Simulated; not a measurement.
# S, PBE: a self-consistent calculation at fixed positions

Program: an electronic-structure code (development build), plane waves with its own PAW datasets. The system is an isolated atom, molecule or cluster in a periodic box.

## Input

Lengths are in Å, energies in eV and positions fractional. Keys for the starting density, mixing and convergence are left out.

```yaml
crystal:
  lattice:
    - [6.652681, 0.0, 0.0]
    - [0.0, 5.358846, 0.0]
    - [0.0, 0.0, 5.561903]
  atoms:
    - { symbol: S, position: [0.549855, 0.307343, 0.532772] }
kpoints:
  mp_grid: { grid: [1, 1, 1], shift: [0.0, 0.0, 0.0] }
magnetization:
  spin_polarized: false
scf:
  occupations: { method: fermi_dirac }
  lower_state_search: "off"
hamiltonian:
  pseudopotentials: { kind: paw }
  xc: pbe
basis:
  ecutwfc: 420
```

## Result

- Free energy: -898.2008 eV per cell, -898.2008 eV per atom (its zero depends on the PAW datasets)
- Energy extrapolated to zero smearing: -898.0102 eV per cell
- Valence electrons: 6
- k-points at the start of the run: 1
- Spin: not polarised

Electrons near each atom are the smooth valence density's integral over a sphere (radii in Å: S 1.32). The spheres may overlap, only waves up to 11 Å⁻¹ are summed, and the values aren't ionic charges.

| Atom | Electrons |
|---|---|
| S 1 | 4.71 |

Long-wave Fourier components of the smooth valence density, as its integral over the cell times exp(-iG·r), in electrons:

| h k l | d, Å | Re | Im |
|---|---|---|---|
| 1 0 0 | 6.653 | -4.73 | 1.53 |
| 0 0 1 | 5.562 | -4.52 | 0.94 |
| 0 1 0 | 5.359 | -1.60 | -4.25 |
| 1 0 1 | 4.267 | 3.35 | -1.91 |
| 1 0 -1 | 4.267 | 3.83 | -0.41 |
| 1 1 0 | 4.173 | 2.36 | 2.96 |
| 1 -1 0 | 4.173 | 0.18 | -3.78 |
| 0 1 1 | 3.859 | 1.89 | 2.98 |
| 0 1 -1 | 3.859 | 0.54 | 3.49 |
| 1 1 1 | 3.338 | -2.27 | -1.88 |
| 1 1 -1 | 3.338 | -1.33 | -2.64 |
| 1 -1 1 | 3.338 | 0.47 | 2.91 |
| 1 -1 -1 | 3.338 | -0.74 | 2.86 |
| 2 0 0 | 3.326 | 2.34 | -1.69 |

This state isn't known to be the ground state.
